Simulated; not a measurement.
# Hg2Gd2, PBE: a self-consistent calculation at fixed positions

Program: an electronic-structure code (development build), plane waves with its own PAW datasets. The cell is a known structure type with other elements put in, at an estimated volume, with no exact symmetry. It was generated, and needn't be a real material.

## Input

Lengths are in Å, energies in eV and positions fractional. Keys for the starting density, mixing and convergence are left out.

```yaml
crystal:
  lattice:
    - [3.918629, -0.039084, 0.023248]
    - [-0.039084, 3.960373, 0.01636]
    - [0.046496, 0.03272, 7.737346]
  atoms:
    - { symbol: Hg, position: [0.97888, 0.018444, 0.4979055] }
    - { symbol: Gd, position: [0.511424, 0.49896, 0.245249], spin: 6.77, spin_axis: [0.0, 0.0, 1.0] }
    - { symbol: Hg, position: [0.97888, 0.018444, 0.9979055] }
    - { symbol: Gd, position: [0.511424, 0.49896, 0.745249], spin: 6.77, spin_axis: [0.95516, 0.0, -0.29608] }
kpoints:
  mp_grid: { grid: [5, 5, 3], shift: [0.5, 0.5, 0.0] }
magnetization:
  noncollinear: true
  spin_orbit: false
scf:
  occupations: { method: fermi_dirac }
hamiltonian:
  pseudopotentials: { kind: paw }
  xc: pbe
basis:
  ecutwfc: 420
```

## Result

The moments were held by a constraint that the input above leaves out: spin_locking {"lock_directions": true}.

- Free energy: -46293.2867 eV per cell, -11573.3217 eV per atom (its zero depends on the PAW datasets)
- Energy extrapolated to zero smearing: -46293.1622 eV per cell
- Valence electrons: 76
- k-points at the start of the run: 38
- Spin: spinor wavefunctions
- Total spin moment of the cell: about (6.9, 0.0, 5.1) μB

Electrons near each atom are the smooth valence density's integral over a sphere (radii in Å: Hg 1.40, Gd 1.40). The spheres may overlap, only waves up to 11 Å⁻¹ are summed, and the values aren't ionic charges. The spin moments are the program's own, under a smooth weight round each atom that overlaps its neighbours', so an atom can show some of a neighbour's spin and they needn't add up to the total.

| Atom | Electrons | Spin moment (x, y, z), μB |
|---|---|---|
| Hg 1 | 18.59 | 0.01, 0.00, 0.01 |
| Gd 2 | 15.60 | 0.00, 0.00, 6.61 |
| Hg 3 | 18.59 | 0.01, 0.00, 0.01 |
| Gd 4 | 15.60 | 6.31, 0.00, -1.96 |

Long-wave Fourier components of the smooth valence density, as the integral over the cell of the density times exp(-iG·r), in electrons:

| h k l | d, Å | Re | Im |
|---|---|---|---|
| 0 1 0 | 3.960 | 4.75 | -3.67 |
| 1 0 0 | 3.918 | 4.75 | 5.81 |
| 0 0 2 | 3.868 | 4.97 | -0.71 |
| 1 -1 0 | 2.813 | 42.4 | 4.27 |
| 0 1 2 | 2.779 | 42.5 | -0.80 |
| 1 0 2 | 2.769 | 42.2 | 3.44 |
| 1 1 0 | 2.758 | 42.3 | -0.86 |
| 0 1 -2 | 2.755 | 42.1 | -4.29 |
| 1 0 -2 | 2.736 | 41.8 | -0.07 |
| 1 -1 2 | 2.278 | 1.96 | 5.33 |
| 1 -1 -2 | 2.272 | 2.34 | 6.25 |
| 1 1 2 | 2.261 | 2.61 | 0.88 |
| 1 1 -2 | 2.230 | 2.68 | 1.76 |
| 0 2 0 | 1.980 | 27.7 | -3.33 |
